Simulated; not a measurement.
# Ga2Br2F2, PBE: a self-consistent calculation at fixed positions

Program: an electronic-structure code (development build), plane waves with its own PAW datasets. The cell is a known structure type with other elements put in, at an estimated volume. It was generated, and needn't be a real material.

## Input

Lengths are in Å, energies in eV and positions fractional. Keys for the starting density, mixing and convergence are left out.

```yaml
crystal:
  lattice:
    - [4.113011, 0.0, 0.0]
    - [0.0, 4.113011, 0.0]
    - [0.0, 0.0, 6.789023]
  atoms:
    - { symbol: Ga, position: [0.25, 0.25, 0.1911] }
    - { symbol: Ga, position: [0.75, 0.75, 0.8089] }
    - { symbol: Br, position: [0.25, 0.25, 0.6497] }
    - { symbol: Br, position: [0.75, 0.75, 0.3503] }
    - { symbol: F, position: [0.75, 0.25, 0.0] }
    - { symbol: F, position: [0.25, 0.75, 0.0] }
kpoints:
  mp_grid: { grid: [5, 5, 3], shift: [0.5, 0.5, 0.5] }
magnetization:
  spin_polarized: false
scf:
  occupations: { method: fermi_dirac }
  lower_state_search: "off"
hamiltonian:
  pseudopotentials: { kind: paw }
  xc: pbe
basis:
  ecutwfc: 420
```

## Result

- Free energy: -14749.6062 eV per cell, -2458.2677 eV per atom (its zero depends on the PAW datasets)
- Energy extrapolated to zero smearing: -14749.5332 eV per cell
- Valence electrons: 54
- k-points at the start of the run: 12
- Spin: not polarised

Electrons near each atom are the smooth valence density's integral over a sphere (radii in Å: Ga 1.40, Br 1.40, F 0.96). The spheres may overlap, only waves up to 11 Å⁻¹ are summed, and the values aren't ionic charges.

| Atom | Electrons |
|---|---|
| Ga 1 | 11.36 |
| Ga 2 | 11.36 |
| Br 3 | 5.99 |
| Br 4 | 5.99 |
| F 5 | 6.61 |
| F 6 | 6.61 |

Long-wave Fourier components of the smooth valence density, as its integral over the cell times exp(-iG·r), in electrons:

| h k l | d, Å | Re | Im |
|---|---|---|---|
| 0 0 1 | 6.789 | 14.9 | 0.00 |
| 0 1 1 | 3.518 | -12.1 | 0.00 |
| 0 1 -1 | 3.518 | 12.1 | 0.00 |
| 1 0 1 | 3.518 | -12.1 | 0.00 |
| 1 0 -1 | 3.518 | 12.1 | 0.00 |
| 0 0 2 | 3.394 | -4.70 | 0.00 |
| 1 1 0 | 2.908 | -12.2 | 0.00 |
| 1 -1 0 | 2.908 | 12.2 | 0.00 |
| 1 1 1 | 2.673 | 6.81 | 0.00 |
| 1 1 -1 | 2.673 | 6.81 | 0.00 |
| 1 -1 1 | 2.673 | -6.81 | 0.00 |
| 1 -1 -1 | 2.673 | -6.81 | 0.00 |
| 0 1 2 | 2.618 | -15.2 | 0.00 |
| 0 1 -2 | 2.618 | 15.2 | 0.00 |

This state isn't known to be the ground state.
